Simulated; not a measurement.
# V2O4, PBE +U: a self-consistent calculation at fixed positions

Program: an electronic-structure code (development build), plane waves with its own PAW datasets. The cell is a known structure type with other elements put in, at an estimated volume. It was generated, and needn't be a real material.

## Input

Lengths are in Å, energies in eV and positions fractional. Keys for the starting density, mixing and convergence are left out.

```yaml
crystal:
  lattice:
    - [4.60754854, 0.0, 0.0]
    - [0.0, 4.60754854, 0.0]
    - [0.0, 0.0, 3.02877976]
  atoms:
    - { symbol: V, position: [0.0, 0.0, 0.0], spin: 1.0 }
    - { symbol: V, position: [0.5, 0.5, 0.5], spin: 1.0 }
    - { symbol: O, position: [0.304, 0.304, 0.0] }
    - { symbol: O, position: [0.696, 0.696, 0.0] }
    - { symbol: O, position: [0.804, 0.196, 0.5] }
    - { symbol: O, position: [0.196, 0.804, 0.5] }
kpoints:
  mp_grid: { grid: [4, 4, 6], shift: [0.0, 0.0, 0.5] }
magnetization:
  spin_polarized: true
scf:
  occupations: { method: fermi_dirac, width: 0.0597 }
hamiltonian:
  pseudopotentials: { kind: paw }
  xc: pbe
  hubbard:
    projectors: all-electron-ortho-atomic
    sites: [{ species: V, l: d, u_eff: 4.27 }]
basis:
  ecutwfc: 420
```

## Result

- Free energy: -8091.2810 eV per cell, -1348.5468 eV per atom (its zero depends on the PAW datasets)
- Energy extrapolated to zero smearing: -8091.2810 eV per cell
- Valence electrons: 50
- k-points at the start of the run: 18
- Spin: collinear
- Total spin moment of the cell: about 2.0 μB

Electrons near each atom are the smooth valence density's integral over a sphere (radii in Å: V 1.40, O 0.95). The spheres may overlap, only waves up to 11 Å⁻¹ are summed, and the values aren't ionic charges. The spin moments are the program's own, from other spheres that don't overlap.

| Atom | Electrons | Spin moment, μB |
|---|---|---|
| V 1 | 12.77 | 0.93 |
| V 2 | 12.77 | 0.93 |
| O 3 | 5.72 | -0.08 |
| O 4 | 5.72 | -0.08 |
| O 5 | 5.72 | -0.08 |
| O 6 | 5.72 | -0.08 |

Long-wave Fourier components of the smooth valence density, as its integral over the cell times exp(-iG·r), in electrons:

| h k l | d, Å | Re | Im |
|---|---|---|---|
| 1 1 0 | 3.258 | 19.1 | 0.00 |
| 1 -1 0 | 3.258 | 19.1 | 0.00 |
| 0 1 1 | 2.531 | 8.92 | 0.00 |
| 0 1 -1 | 2.531 | 8.92 | 0.00 |
| 1 0 1 | 2.531 | 8.92 | 0.00 |
| 1 0 -1 | 2.531 | 8.92 | 0.00 |
| 0 2 0 | 2.304 | 1.98 | 0.00 |
| 2 0 0 | 2.304 | 1.98 | 0.00 |
| 1 1 1 | 2.218 | -12.2 | 0.00 |
| 1 1 -1 | 2.218 | -12.2 | 0.00 |
| 1 -1 1 | 2.218 | 12.2 | 0.00 |
| 1 -1 -1 | 2.218 | 12.2 | 0.00 |
| 1 2 0 | 2.061 | 7.64 | 0.00 |
| 1 -2 0 | 2.061 | -7.64 | 0.00 |

This state isn't known to be the ground state.
